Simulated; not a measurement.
# CSe, PBE: a self-consistent calculation at fixed positions

Program: an electronic-structure code (development build), plane waves with its own PAW datasets. The cell is a known structure type with other elements put in, at an estimated volume. It was generated, and needn't be a real material.

## Input

Lengths are in Å, energies in eV and positions fractional. Keys for the starting density, mixing and convergence are left out.

```yaml
crystal:
  lattice:
    - [0.0, 2.451957, 2.451957]
    - [2.451957, 0.0, 2.451957]
    - [2.451957, 2.451957, 0.0]
  atoms:
    - { symbol: C, position: [0.5, 0.5, 0.5] }
    - { symbol: Se, position: [0.0, 0.0, 0.0] }
kpoints:
  mp_grid: { grid: [6, 6, 6], shift: [0.0, 0.0, 0.0] }
magnetization:
  spin_polarized: false
scf:
  occupations: { method: fermi_dirac }
  lower_state_search: "off"
hamiltonian:
  pseudopotentials: { kind: paw }
  xc: pbe
basis:
  ecutwfc: 420
```

## Result

- Free energy: -5715.8567 eV per cell, -2857.9283 eV per atom (its zero depends on the PAW datasets)
- Energy extrapolated to zero smearing: -5715.8318 eV per cell
- Valence electrons: 20
- k-points at the start of the run: 16
- Spin: not polarised

Electrons near each atom are the smooth valence density's integral over a sphere (radii in Å: C 1.06, Se 1.40). The spheres may overlap, only waves up to 11 Å⁻¹ are summed, and the values aren't ionic charges.

| Atom | Electrons |
|---|---|
| C 1 | 3.21 |
| Se 2 | 14.73 |

Long-wave Fourier components of the smooth valence density, as its integral over the cell times exp(-iG·r), in electrons:

| h k l | d, Å | Re | Im |
|---|---|---|---|
| 0 0 1 | 2.831 | 8.29 | 0.00 |
| 0 1 0 | 2.831 | 8.29 | 0.00 |
| 1 0 0 | 2.831 | 8.29 | 0.00 |
| 1 1 1 | 2.831 | 8.29 | 0.00 |
| 0 1 1 | 2.452 | 11.0 | 0.00 |
| 1 0 1 | 2.452 | 11.0 | 0.00 |
| 1 1 0 | 2.452 | 11.0 | 0.00 |
| 0 1 -1 | 1.734 | 7.38 | 0.00 |
| 1 0 -1 | 1.734 | 7.38 | 0.00 |
| 1 1 2 | 1.734 | 7.38 | 0.00 |
| 1 -1 0 | 1.734 | 7.38 | 0.00 |
| 1 2 1 | 1.734 | 7.38 | 0.00 |
| 2 1 1 | 1.734 | 7.38 | 0.00 |
| 0 1 2 | 1.479 | 5.19 | 0.00 |

This state isn't known to be the ground state.
